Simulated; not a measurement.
# Rb3Be6Sc, PBE: a self-consistent calculation at fixed positions

Program: an electronic-structure code (development build), plane waves with its own PAW datasets. The cell is a known structure type with other elements put in, at an estimated volume. It was generated, and needn't be a real material.

## Input

Lengths are in Å, energies in eV and positions fractional. Keys for the starting density, mixing and convergence are left out.

```yaml
crystal:
  lattice:
    - [0.0, 4.688566, 4.688566]
    - [4.688566, 0.0, 4.688566]
    - [4.688566, 4.688566, 0.0]
  atoms:
    - { symbol: Rb, position: [0.25, 0.25, 0.25] }
    - { symbol: Rb, position: [0.75, 0.75, 0.75] }
    - { symbol: Rb, position: [0.5, 0.5, 0.5] }
    - { symbol: Be, position: [0.2299, 0.7701, 0.7701] }
    - { symbol: Be, position: [0.7701, 0.2299, 0.7701] }
    - { symbol: Be, position: [0.7701, 0.2299, 0.2299] }
    - { symbol: Be, position: [0.2299, 0.7701, 0.2299] }
    - { symbol: Be, position: [0.7701, 0.7701, 0.2299] }
    - { symbol: Be, position: [0.2299, 0.2299, 0.7701] }
    - { symbol: Sc, position: [0.0, 0.0, 0.0] }
kpoints:
  mp_grid: { grid: [4, 4, 4], shift: [0.0, 0.0, 0.0] }
magnetization:
  spin_polarized: false
scf:
  occupations: { method: methfessel_paxton, width: 0.0598 }
  lower_state_search: "off"
hamiltonian:
  pseudopotentials: { kind: paw }
  xc: pbe
basis:
  ecutwfc: 420
```

## Result

- Free energy: -12474.0636 eV per cell, -1247.4064 eV per atom (its zero depends on the PAW datasets)
- Energy extrapolated to zero smearing: -12474.0634 eV per cell
- Valence electrons: 50
- k-points at the start of the run: 8
- Spin: not polarised

Electrons near each atom are the smooth valence density's integral over a sphere (radii in Å: Rb 1.40, Be 1.31, Sc 1.40). The spheres may overlap, only waves up to 11 Å⁻¹ are summed, and the values aren't ionic charges.

| Atom | Electrons |
|---|---|
| Rb 1 | 7.54 |
| Rb 2 | 7.54 |
| Rb 3 | 7.73 |
| Be 4 | 1.60 |
| Be 5 | 1.60 |
| Be 6 | 1.60 |
| Be 7 | 1.60 |
| Be 8 | 1.60 |
| Be 9 | 1.60 |
| Sc 10 | 10.40 |

Long-wave Fourier components of the smooth valence density, as its integral over the cell times exp(-iG·r), in electrons:

| h k l | d, Å | Re | Im |
|---|---|---|---|
| 0 0 1 | 5.414 | 3.65 | 0.00 |
| 0 1 0 | 5.414 | 3.65 | 0.00 |
| 1 0 0 | 5.414 | 3.65 | 0.00 |
| 1 1 1 | 5.414 | 3.65 | 0.00 |
| 0 1 1 | 4.689 | 4.46 | 0.00 |
| 1 0 1 | 4.689 | 4.46 | 0.00 |
| 1 1 0 | 4.689 | 4.46 | 0.00 |
| 0 1 -1 | 3.315 | 19.6 | 0.00 |
| 1 0 -1 | 3.315 | 19.6 | 0.00 |
| 1 1 2 | 3.315 | 19.6 | 0.00 |
| 1 -1 0 | 3.315 | 19.6 | 0.00 |
| 1 2 1 | 3.315 | 19.6 | 0.00 |
| 2 1 1 | 3.315 | 19.6 | 0.00 |
| 0 1 2 | 2.827 | 2.00 | 0.00 |

This state isn't known to be the ground state.
